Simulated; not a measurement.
# Eu6As6, r2SCAN: a self-consistent calculation at fixed positions

Program: an electronic-structure code (development build), plane waves with its own PAW datasets. The cell is strained, with displaced atoms. It was generated, and needn't be a real material.

## Input

Lengths are in Å, energies in eV and positions fractional. Keys for the starting density, mixing and convergence are left out.

```yaml
crystal:
  lattice:
    - [8.136664, 0.134509, 0.076227]
    - [-3.951843, 7.087359, -0.040494]
    - [0.057381, -0.002069, 6.202762]
  atoms:
    - { symbol: Eu, position: [0.635485, 0.997683, 0.497677] }
    - { symbol: Eu, position: [0.336353, 0.339247, 0.484691] }
    - { symbol: Eu, position: [0.993013, 0.647554, 0.538983] }
    - { symbol: As, position: [0.020521, 0.997926, 0.29409] }
    - { symbol: As, position: [0.983824, 0.995493, 0.721997] }
    - { symbol: Eu, position: [0.334532, 0.010757, 0.984566] }
    - { symbol: Eu, position: [0.702074, 0.705878, 0.027264] }
    - { symbol: Eu, position: [0.997708, 0.312487, 0.981271] }
    - { symbol: As, position: [0.348097, 0.678566, 0.220368] }
    - { symbol: As, position: [0.339449, 0.66134, 0.764345] }
    - { symbol: As, position: [0.678532, 0.340785, 0.204118] }
    - { symbol: As, position: [0.669375, 0.347276, 0.818685] }
kpoints:
  mp_grid: { grid: [3, 3, 3], shift: [0.5, 0.0, 0.0] }
magnetization:
  spin_polarized: false
scf:
  occupations: { method: gaussian, width: 0.0154 }
hamiltonian:
  pseudopotentials: { kind: paw }
  xc: r2scan
basis:
  ecutwfc: 500
```

## Result

- Free energy: -81838.3787 eV per cell, -6819.8649 eV per atom (its zero depends on the PAW datasets)
- Energy extrapolated to zero smearing: -81838.3748 eV per cell
- Valence electrons: 192
- k-points at the start of the run: 14
- Spin: not polarised

Electrons near each atom are the smooth valence density's integral over a sphere (radii in Å: Eu 1.40, As 1.40). The spheres may overlap, only waves up to 11 Å⁻¹ are summed, and the values aren't ionic charges.

| Atom | Electrons |
|---|---|
| Eu 1 | 14.65 |
| Eu 2 | 14.65 |
| Eu 3 | 14.66 |
| As 4 | 14.09 |
| As 5 | 14.11 |
| Eu 6 | 14.69 |
| Eu 7 | 14.69 |
| Eu 8 | 14.69 |
| As 9 | 14.03 |
| As 10 | 14.04 |
| As 11 | 14.19 |
| As 12 | 14.21 |

Long-wave Fourier components of the smooth valence density, as the integral over the cell of the density times exp(-iG·r), in electrons:

| h k l | d, Å | Re | Im |
|---|---|---|---|
| 1 0 0 | 7.171 | -0.28 | 1.84 |
| 0 1 0 | 7.152 | 2.09 | 0.97 |
| 1 -1 0 | 6.972 | 0.64 | -0.52 |
| 0 0 1 | 6.202 | 7.32 | 2.32 |
| 1 0 1 | 4.728 | -5.82 | 13.2 |
| 0 1 -1 | 4.688 | -5.87 | -2.98 |
| 0 1 1 | 4.683 | -6.73 | -5.36 |
| 1 -1 1 | 4.672 | -7.47 | -7.59 |
| 1 0 -1 | 4.655 | -7.10 | 1.28 |
| 1 -1 -1 | 4.596 | -6.31 | 0.47 |
| 1 1 0 | 4.173 | 29.1 | -3.39 |
| 2 -1 0 | 4.066 | 41.5 | -4.38 |
| 1 -2 0 | 4.055 | 37.2 | -0.46 |
| 2 0 0 | 3.586 | 1.36 | 5.38 |

This state isn't known to be the ground state. Spin polarisation was switched off, and a magnetic state may lie much lower.
